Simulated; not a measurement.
# S2CuSc, a composed functional: a self-consistent calculation at fixed positions

Program: an electronic-structure code (development build), plane waves with its own PAW datasets. The cell is a crystal's, with a point defect. It was generated, and needn't be a real material.

## Input

Lengths are in Å, energies in eV and positions fractional. Keys for the starting density, mixing and convergence are left out.

```yaml
crystal:
  lattice:
    - [1.845238, 3.192135, 0.006236]
    - [-1.846721, 3.192992, 0.006305]
    - [-0.000112, 0.011827, 6.02796]
  atoms:
    - { symbol: S, position: [0.330384, 0.341687, 0.769273] }
    - { symbol: Cu, position: [0.678596, 0.652293, 0.256449], spin: 1.0 }
    - { symbol: S, position: [0.361837, 0.333883, 0.421033] }
    - { symbol: Sc, position: [0.990366, 0.021876, 0.977856] }
kpoints:
  mp_grid: { grid: [3, 3, 2], shift: [0, 0, 0] }
magnetization:
  spin_polarized: true
scf:
  occupations: { method: fermi_dirac }
hamiltonian:
  pseudopotentials: { kind: paw }
  xc:
    exchange: pbe
    correlation: pbe
    exx: [{ coeff: 0.346, omega: 0.654 }, { coeff: 0.055 }]
basis:
  ecutwfc: 420
```

## Result

The hybrid ran on the mesh above. Its free energy and density were then corrected to a 6×6×3 mesh, by adding the change that a PBE run showed between the two meshes.

- Free energy: -10567.8381 eV per cell, -2641.9595 eV per atom (its zero depends on the PAW datasets)
- Valence electrons: 42
- k-points at the start of the run: 10
- Spin: collinear, with every site's spin moment under 0.01 μB

Electrons near each atom are the smooth valence density's integral over a sphere (radii in Å: S 1.32, Cu 1.40, Sc 1.40). The spheres may overlap, only waves up to 11 Å⁻¹ are summed, and the values aren't ionic charges.

| Atom | Electrons |
|---|---|
| S 1 | 5.65 |
| Cu 2 | 18.87 |
| S 3 | 5.53 |
| Sc 4 | 9.62 |

Long-wave Fourier components of the smooth valence density, as the integral over the cell of the density times exp(-iG·r), in electrons:

| h k l | d, Å | Re | Im |
|---|---|---|---|
| 0 0 1 | 6.028 | 4.77 | -13.9 |
| 0 1 0 | 3.197 | -5.19 | 6.54 |
| 1 0 0 | 3.196 | -3.23 | 9.28 |
| 1 1 0 | 3.192 | -3.10 | -8.46 |
| 0 0 2 | 3.014 | -9.63 | 5.89 |
| 0 1 1 | 2.826 | 19.7 | 8.56 |
| 1 1 1 | 2.826 | -6.75 | 5.41 |
| 1 0 1 | 2.826 | 21.2 | 7.74 |
| 0 1 -1 | 2.822 | -5.78 | -8.09 |
| 1 0 -1 | 2.821 | -6.73 | -5.45 |
| 1 1 -1 | 2.817 | 19.9 | -8.61 |
| 1 1 2 | 2.196 | 10.3 | 10.3 |
| 0 1 2 | 2.195 | 12.3 | -10.1 |
| 1 0 2 | 2.195 | 10.0 | -10.1 |

This state isn't known to be the ground state.
